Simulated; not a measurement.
# Bi2Ag2K4, PBEsol with spin-orbit coupling: a self-consistent calculation at fixed positions

Program: an electronic-structure code (development build), plane waves with its own PAW datasets. The cell is strained, with displaced atoms. It was generated, and needn't be a real material.

## Input

Lengths are in Å, energies in eV and positions fractional. Keys for the starting density, mixing and convergence are left out.

```yaml
crystal:
  lattice:
    - [5.179291, 4.231578, 0.074877]
    - [5.354874, -4.452838, 0.00342]
    - [-0.046934, -0.053976, -6.294616]
  atoms:
    - { symbol: Bi, position: [0.226004, 0.768407, 0.751878] }
    - { symbol: Bi, position: [0.771865, 0.222748, 0.234825] }
    - { symbol: Ag, position: [0.481404, 0.495626, 0.98997] }
    - { symbol: Ag, position: [0.500153, 0.513967, 0.473978] }
    - { symbol: K, position: [0.699552, 0.974241, 0.757351] }
    - { symbol: K, position: [0.302004, 0.044868, 0.244332] }
    - { symbol: K, position: [0.982792, 0.686856, 0.246298] }
    - { symbol: K, position: [0.021324, 0.32665, 0.750975] }
kpoints:
  mp_grid: { grid: [3, 3, 3], shift: [0.0, 0.5, 0.5] }
magnetization:
  noncollinear: true
  spin_orbit: true
scf:
  occupations: { method: fermi_dirac }
hamiltonian:
  pseudopotentials: { kind: paw_fr }
  xc: pbesol
basis:
  ecutwfc: 420
```

## Result

- Free energy: -45681.3490 eV per cell, -5710.1686 eV per atom (its zero depends on the PAW datasets)
- Energy extrapolated to zero smearing: -45681.3477 eV per cell
- Valence electrons: 104
- k-points at the start of the run: 14
- Spin: spinor wavefunctions, with every site's spin moment under 0.01 μB

Electrons near each atom are the smooth valence density's integral over a sphere (radii in Å: Bi 1.40, Ag 1.40, K 1.40). The spheres may overlap, only waves up to 11 Å⁻¹ are summed, and the values aren't ionic charges.

| Atom | Electrons |
|---|---|
| Bi 1 | 12.98 |
| Bi 2 | 12.97 |
| Ag 3 | 18.00 |
| Ag 4 | 17.94 |
| K 5 | 7.83 |
| K 6 | 7.83 |
| K 7 | 7.83 |
| K 8 | 7.83 |

Long-wave Fourier components of the smooth valence density, as the integral over the cell of the density times exp(-iG·r), in electrons:

| h k l | d, Å | Re | Im |
|---|---|---|---|
| 0 1 0 | 6.836 | -22.6 | 0.52 |
| 1 0 0 | 6.564 | -20.5 | -2.14 |
| 0 0 1 | 6.293 | 2.41 | -1.67 |
| 1 1 0 | 5.263 | 42.0 | 2.64 |
| 0 1 1 | 4.638 | -12.5 | -2.04 |
| 0 1 -1 | 4.622 | 13.4 | -3.28 |
| 1 0 -1 | 4.595 | -11.2 | -2.64 |
| 1 0 1 | 4.492 | 11.3 | 0.92 |
| 1 -1 0 | 4.339 | 4.39 | 2.99 |
| 1 1 -1 | 4.068 | 1.29 | 5.01 |
| 1 1 1 | 4.007 | 0.34 | 2.31 |
| 1 -1 -1 | 3.601 | 16.1 | 2.79 |
| 1 -1 1 | 3.544 | -17.7 | -2.22 |
| 0 2 0 | 3.418 | 12.9 | -3.22 |

This state isn't known to be the ground state.
